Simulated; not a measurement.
# Co6P4Mg, PBE: a self-consistent calculation at fixed positions

Program: an electronic-structure code (development build), plane waves with its own PAW datasets. The cell is a crystal's, with a point defect. It was generated, and needn't be a real material.

## Input

Lengths are in Å, energies in eV and positions fractional. Keys for the starting density, mixing and convergence are left out.

```yaml
crystal:
  lattice:
    - [3.186242, 5.559859, -0.050354]
    - [-3.276385, 5.611903, -0.103829]
    - [0.027349, -0.045526, 3.428093]
  atoms:
    - { symbol: Co, position: [0.551797, 0.89916, 0.013513] }
    - { symbol: Co, position: [0.902648, 0.555382, 0.028165] }
    - { symbol: Co, position: [0.52145, 0.542942, 0.009539] }
    - { symbol: Co, position: [0.181949, 0.627777, 0.507668] }
    - { symbol: Co, position: [0.587473, 0.211786, 0.501779] }
    - { symbol: P, position: [0.195717, 0.217079, 0.49512] }
    - { symbol: Mg, position: [0.018317, 0.977163, 0.039573] }
    - { symbol: Co, position: [0.839027, 0.351336, 0.513969] }
    - { symbol: P, position: [0.349056, 0.810596, 0.5331] }
    - { symbol: P, position: [0.827871, 0.812056, 0.473527] }
    - { symbol: P, position: [0.315241, 0.345862, 0.953067] }
kpoints:
  mp_grid: { grid: [3, 3, 5], shift: [0.5, 0.5, 0.5] }
magnetization:
  spin_polarized: false
scf:
  occupations: { method: fermi_dirac }
  lower_state_search: "off"
hamiltonian:
  pseudopotentials: { kind: paw }
  xc: pbe
basis:
  ecutwfc: 420
```

## Result

- Free energy: -35703.3744 eV per cell, -3245.7613 eV per atom (its zero depends on the PAW datasets)
- Energy extrapolated to zero smearing: -35703.1920 eV per cell
- Valence electrons: 132
- k-points at the start of the run: 23
- Spin: not polarised

Electrons near each atom are the smooth valence density's integral over a sphere (radii in Å: Co 1.39, P 1.39, Mg 1.40). The spheres may overlap, only waves up to 11 Å⁻¹ are summed, and the values aren't ionic charges.

| Atom | Electrons |
|---|---|
| Co 1 | 17.25 |
| Co 2 | 17.49 |
| Co 3 | 17.31 |
| Co 4 | 18.00 |
| Co 5 | 17.31 |
| P 6 | 5.59 |
| Mg 7 | 9.34 |
| Co 8 | 17.38 |
| P 9 | 5.58 |
| P 10 | 5.72 |
| P 11 | 5.66 |

Long-wave Fourier components of the smooth valence density, as its integral over the cell times exp(-iG·r), in electrons:

| h k l | d, Å | Re | Im |
|---|---|---|---|
| 0 1 0 | 5.631 | -23.1 | 3.73 |
| 1 1 0 | 5.584 | 3.96 | 1.09 |
| 1 0 0 | 5.555 | -7.74 | 15.4 |
| 0 0 1 | 3.427 | 2.47 | -3.50 |
| 1 2 0 | 3.248 | -8.72 | -3.61 |
| 1 -1 0 | 3.231 | -25.7 | -4.97 |
| 2 1 0 | 3.204 | 13.2 | -13.2 |
| 0 1 -1 | 2.964 | 0.91 | 27.4 |
| 1 1 -1 | 2.956 | -17.0 | -22.9 |
| 1 0 1 | 2.917 | -7.49 | 4.57 |
| 1 0 -1 | 2.916 | -11.6 | 7.88 |
| 0 1 1 | 2.892 | 6.47 | 25.0 |
| 1 1 1 | 2.886 | -18.3 | -19.6 |
| 0 2 0 | 2.816 | 10.9 | -3.79 |

This state isn't known to be the ground state.
